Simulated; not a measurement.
# Dy4Ge8Ni4, PBE: a self-consistent calculation at fixed positions

Program: an electronic-structure code (development build), plane waves with its own PAW datasets. The cell is strained, with displaced atoms. It was generated, and needn't be a real material.

## Input

Lengths are in Å, energies in eV and positions fractional. Keys for the starting density, mixing and convergence are left out.

```yaml
crystal:
  lattice:
    - [-0.070844, 8.882033, 0.159696]
    - [4.136481, -0.033393, 0.054639]
    - [1.929874, 4.282495, -7.601766]
  atoms:
    - { symbol: Dy, position: [0.730599, 0.21972, 0.563698] }
    - { symbol: Dy, position: [0.316189, 0.756948, 0.416975] }
    - { symbol: Dy, position: [0.243092, 0.013761, 0.023648] }
    - { symbol: Dy, position: [0.730728, 0.031646, 0.97688] }
    - { symbol: Ge, position: [0.923257, 0.348026, 0.164885] }
    - { symbol: Ge, position: [0.061274, 0.564456, 0.852632] }
    - { symbol: Ge, position: [0.555776, 0.542601, 0.833639] }
    - { symbol: Ge, position: [0.413796, 0.401721, 0.12253] }
    - { symbol: Ge, position: [0.383423, 0.163403, 0.611092] }
    - { symbol: Ge, position: [0.023243, 0.154544, 0.589562] }
    - { symbol: Ge, position: [0.669624, 0.87455, 0.389343] }
    - { symbol: Ge, position: [0.006673, 0.851658, 0.347418] }
    - { symbol: Ni, position: [0.599448, 0.39404, 0.301481] }
    - { symbol: Ni, position: [0.122888, 0.330248, 0.293357] }
    - { symbol: Ni, position: [0.394378, 0.62039, 0.724213] }
    - { symbol: Ni, position: [0.891627, 0.708438, 0.672789] }
kpoints:
  mp_grid: { grid: [3, 5, 3], shift: [0.0, 0.5, 0.5] }
magnetization:
  spin_polarized: false
scf:
  occupations: { method: fermi_dirac }
  lower_state_search: "off"
hamiltonian:
  pseudopotentials: { kind: paw }
  xc: pbe
basis:
  ecutwfc: 420
```

## Result

- Free energy: -100131.7324 eV per cell, -6258.2333 eV per atom (its zero depends on the PAW datasets)
- Energy extrapolated to zero smearing: -100130.2075 eV per cell
- Valence electrons: 264
- k-points at the start of the run: 23
- Spin: not polarised

Electrons near each atom are the smooth valence density's integral over a sphere (radii in Å: Dy 1.40, Ge 1.40, Ni 1.38). The spheres may overlap, only waves up to 11 Å⁻¹ are summed, and the values aren't ionic charges.

| Atom | Electrons |
|---|---|
| Dy 1 | 18.19 |
| Dy 2 | 17.99 |
| Dy 3 | 18.06 |
| Dy 4 | 17.87 |
| Ge 5 | 13.06 |
| Ge 6 | 12.84 |
| Ge 7 | 13.53 |
| Ge 8 | 13.31 |
| Ge 9 | 13.14 |
| Ge 10 | 13.57 |
| Ge 11 | 13.19 |
| Ge 12 | 13.50 |
| Ni 13 | 17.77 |
| Ni 14 | 18.35 |
| Ni 15 | 18.11 |
| Ni 16 | 18.13 |

Long-wave Fourier components of the smooth valence density, as its integral over the cell times exp(-iG·r), in electrons:

| h k l | d, Å | Re | Im |
|---|---|---|---|
| 1 0 0 | 7.816 | -2.79 | -1.28 |
| 0 0 1 | 7.703 | -25.6 | -5.01 |
| 1 0 1 | 7.572 | -10.9 | -15.2 |
| 1 0 -1 | 4.518 | 3.68 | -1.31 |
| 2 0 1 | 4.438 | -41.4 | 0.35 |
| 1 0 2 | 4.376 | -3.94 | -2.00 |
| 0 1 0 | 4.021 | -11.1 | -11.8 |
| 0 1 1 | 3.967 | -31.9 | -11.1 |
| 2 0 0 | 3.908 | 2.92 | 4.10 |
| 0 0 2 | 3.852 | -10.4 | 1.51 |
| 2 0 2 | 3.786 | 9.60 | 0.72 |
| 1 -1 0 | 3.772 | 5.46 | 8.61 |
| 1 1 1 | 3.724 | -21.2 | -0.06 |
| 1 1 0 | 3.406 | 24.4 | 6.84 |

This state isn't known to be the ground state.
